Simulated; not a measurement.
# PBO4, PBE: a self-consistent calculation at fixed positions

Program: an electronic-structure code (development build), plane waves with its own PAW datasets. The cell is strained, with displaced atoms. It was generated, and needn't be a real material.

## Input

Lengths are in Å, energies in eV and positions fractional. Keys for the starting density, mixing and convergence are left out.

```yaml
crystal:
  lattice:
    - [-0.021879, 4.487054, -0.042789]
    - [4.428791, -0.021879, 0.044299]
    - [2.169505, 2.265381, -3.397487]
  atoms:
    - { symbol: P, position: [0.978444, 0.008588, 0.017618] }
    - { symbol: B, position: [0.744456, 0.251189, 0.496385] }
    - { symbol: O, position: [0.421163, 0.287951, 0.71503] }
    - { symbol: O, position: [0.735023, 0.132902, 0.255092] }
    - { symbol: O, position: [0.868411, 0.969902, 0.748552] }
    - { symbol: O, position: [0.019579, 0.618087, 0.229408] }
kpoints:
  mp_grid: { grid: [5, 5, 5], shift: [0.0, 0.0, 0.5] }
magnetization:
  spin_polarized: false
scf:
  occupations: { method: fermi_dirac }
  lower_state_search: "off"
hamiltonian:
  pseudopotentials: { kind: paw }
  xc: pbe
basis:
  ecutwfc: 420
```

## Result

- Free energy: -3183.9033 eV per cell, -530.6505 eV per atom (its zero depends on the PAW datasets)
- Energy extrapolated to zero smearing: -3183.9033 eV per cell
- Valence electrons: 32
- k-points at the start of the run: 63
- Spin: not polarised

Electrons near each atom are the smooth valence density's integral over a sphere (radii in Å: P 1.39, B 1.15, O 0.95). The spheres may overlap, only waves up to 11 Å⁻¹ are summed, and the values aren't ionic charges.

| Atom | Electrons |
|---|---|
| P 1 | 8.58 |
| B 2 | 4.97 |
| O 3 | 5.94 |
| O 4 | 6.12 |
| O 5 | 5.86 |
| O 6 | 5.91 |

Long-wave Fourier components of the smooth valence density, as its integral over the cell times exp(-iG·r), in electrons:

| h k l | d, Å | Re | Im |
|---|---|---|---|
| 1 0 1 | 3.777 | 6.85 | -6.56 |
| 0 1 0 | 3.744 | 5.50 | -5.78 |
| 1 0 0 | 3.712 | 5.50 | 7.36 |
| 0 1 1 | 3.676 | 5.15 | 6.77 |
| 0 0 1 | 3.397 | -0.06 | -0.28 |
| 1 -1 0 | 3.167 | -0.22 | -0.38 |
| 1 1 1 | 3.137 | -1.21 | 0.41 |
| 1 -1 1 | 2.349 | 1.16 | 11.7 |
| 1 1 0 | 2.305 | 2.51 | 12.2 |
| 1 1 2 | 2.304 | 2.11 | -10.5 |
| 1 -1 -1 | 2.285 | -0.21 | -10.5 |
| 2 0 1 | 2.243 | -6.42 | 1.18 |
| 0 2 1 | 2.214 | -7.81 | -0.58 |
| 1 0 2 | 2.038 | -2.89 | -3.01 |

This state isn't known to be the ground state.
